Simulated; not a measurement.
# CrS2LiBe2B, PBE: a self-consistent calculation at fixed positions

Program: an electronic-structure code (development build), plane waves with its own PAW datasets. The cell is a stack of two films. It was generated, and needn't be a real material.

## Input

Lengths are in Å, energies in eV and positions fractional. Keys for the starting density, mixing and convergence are left out.

```yaml
crystal:
  lattice:
    - [3.369208, 0.007898, -0.000308]
    - [1.677762, -2.910927, -0.013695]
    - [-0.000869, 0.044088, 9.430909]
  atoms:
    - { symbol: Cr, position: [0.628839, 0.508542, 0.103757] }
    - { symbol: S, position: [0.034721, 0.789379, 0.216655] }
    - { symbol: S, position: [0.282999, 0.208345, 0.595015] }
    - { symbol: Li, position: [0.588946, 0.63751, 0.386781] }
    - { symbol: Be, position: [0.060503, 0.711635, 0.924155] }
    - { symbol: Be, position: [0.450492, 0.97212, 0.758126] }
    - { symbol: B, position: [0.773659, 0.364509, 0.80428] }
kpoints:
  mp_grid: { grid: [6, 6, 2], shift: [0.0, 0.0, 0.0] }
magnetization:
  spin_polarized: false
scf:
  occupations: { method: fermi_dirac }
  lower_state_search: "off"
hamiltonian:
  pseudopotentials: { kind: paw }
  xc: pbe
basis:
  ecutwfc: 420
```

## Result

- Free energy: -5726.3795 eV per cell, -818.0542 eV per atom (its zero depends on the PAW datasets)
- Energy extrapolated to zero smearing: -5726.3020 eV per cell
- Valence electrons: 36
- k-points at the start of the run: 40
- Spin: not polarised

Electrons near each atom are the smooth valence density's integral over a sphere (radii in Å: Cr 1.40, S 1.32, Li 1.40, Be 1.31, B 1.15). The spheres may overlap, only waves up to 11 Å⁻¹ are summed, and the values aren't ionic charges.

| Atom | Electrons |
|---|---|
| Cr 1 | 13.81 |
| S 2 | 5.77 |
| S 3 | 5.41 |
| Li 4 | 2.85 |
| Be 5 | 1.85 |
| Be 6 | 3.09 |
| B 7 | 2.62 |

Long-wave Fourier components of the smooth valence density, as its integral over the cell times exp(-iG·r), in electrons:

| h k l | d, Å | Re | Im |
|---|---|---|---|
| 0 0 1 | 9.431 | 7.65 | -6.95 |
| 0 0 2 | 4.715 | -1.17 | -12.3 |
| 0 0 3 | 3.143 | -4.97 | -6.17 |
| 1 0 0 | 2.923 | -5.95 | 5.48 |
| 0 1 0 | 2.915 | -9.51 | 1.69 |
| 1 1 0 | 2.911 | 5.26 | -7.49 |
| 1 0 1 | 2.796 | 1.92 | 8.54 |
| 0 1 -1 | 2.792 | -12.0 | -4.08 |
| 1 0 -1 | 2.788 | -6.97 | 4.32 |
| 1 1 -1 | 2.785 | 9.10 | 2.28 |
| 1 1 1 | 2.778 | 4.47 | -9.21 |
| 0 1 1 | 2.777 | -1.86 | 7.41 |
| 0 1 -2 | 2.490 | -0.90 | -7.11 |
| 1 0 2 | 2.489 | -0.45 | 4.74 |

This state isn't known to be the ground state.
